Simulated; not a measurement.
# Sb2Na2Ti2O, PBE +U: a self-consistent calculation at fixed positions

Program: an electronic-structure code (development build), plane waves with its own PAW datasets. The cell is a slab in vacuum. It was generated, and needn't be a real material.

## Input

Lengths are in Å, energies in eV and positions fractional. Keys for the starting density, mixing and convergence are left out.

```yaml
crystal:
  lattice:
    - [4.277156, 0.0, 0.0]
    - [-0.175309, 4.248377, 0.0]
    - [0.0, 0.0, 22.87380221]
  atoms:
    - { symbol: Sb, position: [0.227657, 0.25101, 0.41529421] }
    - { symbol: Sb, position: [0.193925, 0.273844, 0.58766954] }
    - { symbol: Na, position: [0.674105, 0.796503, 0.62839584] }
    - { symbol: Na, position: [0.713197, 0.752593, 0.37160416] }
    - { symbol: Ti, position: [0.686518, 0.295162, 0.50738354] }
    - { symbol: Ti, position: [0.22733, 0.808976, 0.49920275] }
    - { symbol: O, position: [0.684189, 0.770505, 0.50710743] }
kpoints:
  mp_grid: { grid: [4, 4, 1], shift: [0.0, 0.0, 0.0] }
magnetization:
  spin_polarized: true
scf:
  occupations: { method: fermi_dirac }
hamiltonian:
  pseudopotentials: { kind: paw }
  xc: pbe
  hubbard:
    projectors: all-electron-ortho-atomic
    sites: [{ species: Ti, l: d, u: 4.0, j: 0.66 }]
efield:
  axis: 3
  dipole_correction: true
  amplitude: 0.052
basis:
  ecutwfc: 420
```

## Result

- Free energy: -21507.4531 eV per cell, -3072.4933 eV per atom (its zero depends on the PAW datasets)
- Energy extrapolated to zero smearing: -21507.4306 eV per cell
- Valence electrons: 78
- k-points at the start of the run: 10
- Spin: collinear
- Total spin moment of the cell: about 2.1 μB

Electrons near each atom are the smooth valence density's integral over a sphere (radii in Å: Sb 1.40, Na 1.40, Ti 1.40, O 0.95). The spheres may overlap, only waves up to 11 Å⁻¹ are summed, and the values aren't ionic charges. The spin moments are the program's own, from other spheres that don't overlap.

| Atom | Electrons | Spin moment, μB |
|---|---|---|
| Sb 1 | 13.28 | -0.07 |
| Sb 2 | 13.31 | -0.07 |
| Na 3 | 8.25 | 0.00 |
| Na 4 | 8.23 | -0.01 |
| Ti 5 | 10.95 | 0.78 |
| Ti 6 | 10.98 | 0.70 |
| O 7 | 5.72 | -0.04 |

Long-wave Fourier components of the smooth valence density, as its integral over the cell times exp(-iG·r), in electrons:

| h k l | d, Å | Re | Im |
|---|---|---|---|
| 0 0 1 | 22.874 | -67.5 | 0.99 |
| 0 0 2 | 11.437 | 41.6 | -1.72 |
| 0 0 3 | 7.625 | -13.3 | 2.07 |
| 0 0 4 | 5.718 | -4.91 | -2.13 |
| 0 0 5 | 4.575 | 7.48 | 2.11 |
| 1 0 0 | 4.274 | -3.94 | -4.12 |
| 0 1 0 | 4.248 | 1.91 | -3.31 |
| 1 0 1 | 4.201 | 2.86 | 4.82 |
| 1 0 -1 | 4.201 | 3.50 | 5.30 |
| 0 1 1 | 4.177 | -0.93 | 4.85 |
| 0 1 -1 | 4.177 | -2.04 | 3.84 |
| 1 0 2 | 4.003 | -0.63 | -6.26 |
| 1 0 -2 | 4.003 | -2.55 | -6.56 |
| 0 1 2 | 3.982 | -0.27 | -6.30 |

This state isn't known to be the ground state.
